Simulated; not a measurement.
# Hg3Ge2S8K2, r2SCAN: a self-consistent calculation at fixed positions

Program: an electronic-structure code (development build), plane waves with its own PAW datasets. The cell is disordered. It was generated, and needn't be a real material.

## Input

Lengths are in Å, energies in eV and positions fractional. Keys for the starting density, mixing and convergence are left out.

```yaml
crystal:
  lattice:
    - [7.85668, -0.159334, 0.172789]
    - [0.047108, 6.781043, 0.108009]
    - [-0.526543, -0.617892, 7.475495]
  atoms:
    - { symbol: Hg, position: [0.897688, 0.238556, 0.075593] }
    - { symbol: Hg, position: [0.678327, 0.57056, 0.398978] }
    - { symbol: Hg, position: [0.88129, 0.991265, 0.390674] }
    - { symbol: Ge, position: [0.264896, 0.31004, 0.172827] }
    - { symbol: Ge, position: [0.620712, 0.945584, 0.09328] }
    - { symbol: S, position: [0.022063, 0.3831, 0.417267] }
    - { symbol: S, position: [0.462355, 0.023015, 0.408124] }
    - { symbol: S, position: [0.361463, 0.92603, 0.804635] }
    - { symbol: S, position: [0.202107, 0.907486, 0.122304] }
    - { symbol: S, position: [0.958771, 0.644985, 0.181888] }
    - { symbol: S, position: [0.951665, 0.224683, 0.713164] }
    - { symbol: S, position: [0.267374, 0.23383, 0.619723] }
    - { symbol: S, position: [0.66749, 0.032299, 0.740819] }
    - { symbol: K, position: [0.986513, 0.715503, 0.754352] }
    - { symbol: K, position: [0.547293, 0.484954, 0.888057] }
kpoints:
  mp_grid: { grid: [3, 3, 3], shift: [0.5, 0.0, 0.5] }
magnetization:
  spin_polarized: false
scf:
  occupations: { method: fermi_dirac }
  lower_state_search: "off"
hamiltonian:
  pseudopotentials: { kind: paw }
  xc: r2scan
basis:
  ecutwfc: 500
```

## Result

- Free energy: -60416.4636 eV per cell, -4027.7642 eV per atom (its zero depends on the PAW datasets)
- Energy extrapolated to zero smearing: -60416.3136 eV per cell
- Valence electrons: 154
- k-points at the start of the run: 14
- Spin: not polarised

Electrons near each atom are the smooth valence density's integral over a sphere (radii in Å: Hg 1.40, Ge 1.40, S 1.32, K 1.40). The spheres may overlap, only waves up to 11 Å⁻¹ are summed, and the values aren't ionic charges.

| Atom | Electrons |
|---|---|
| Hg 1 | 18.55 |
| Hg 2 | 18.52 |
| Hg 3 | 18.50 |
| Ge 4 | 12.36 |
| Ge 5 | 12.47 |
| S 6 | 5.11 |
| S 7 | 4.96 |
| S 8 | 5.00 |
| S 9 | 4.98 |
| S 10 | 5.09 |
| S 11 | 5.11 |
| S 12 | 4.98 |
| S 13 | 5.05 |
| K 14 | 7.84 |
| K 15 | 7.80 |

Long-wave Fourier components of the smooth valence density, as its integral over the cell times exp(-iG·r), in electrons:

| h k l | d, Å | Re | Im |
|---|---|---|---|
| 1 0 0 | 7.851 | 15.2 | 30.5 |
| 0 0 1 | 7.494 | 3.70 | -31.5 |
| 0 1 0 | 6.766 | 14.3 | -16.1 |
| 1 0 -1 | 5.554 | -14.6 | -1.68 |
| 1 0 1 | 5.297 | 8.15 | -15.9 |
| 0 1 -1 | 5.200 | 11.0 | -9.96 |
| 1 -1 0 | 5.167 | 15.0 | 17.1 |
| 1 1 0 | 5.085 | -7.08 | -9.02 |
| 0 1 1 | 4.862 | -3.44 | -14.3 |
| 1 1 -1 | 4.377 | 4.91 | -7.10 |
| 1 -1 1 | 4.295 | -8.59 | -0.19 |
| 1 -1 -1 | 4.214 | -33.8 | 26.1 |
| 1 1 1 | 4.057 | -2.39 | 5.94 |
| 2 0 0 | 3.925 | 0.93 | 9.98 |

This state isn't known to be the ground state.
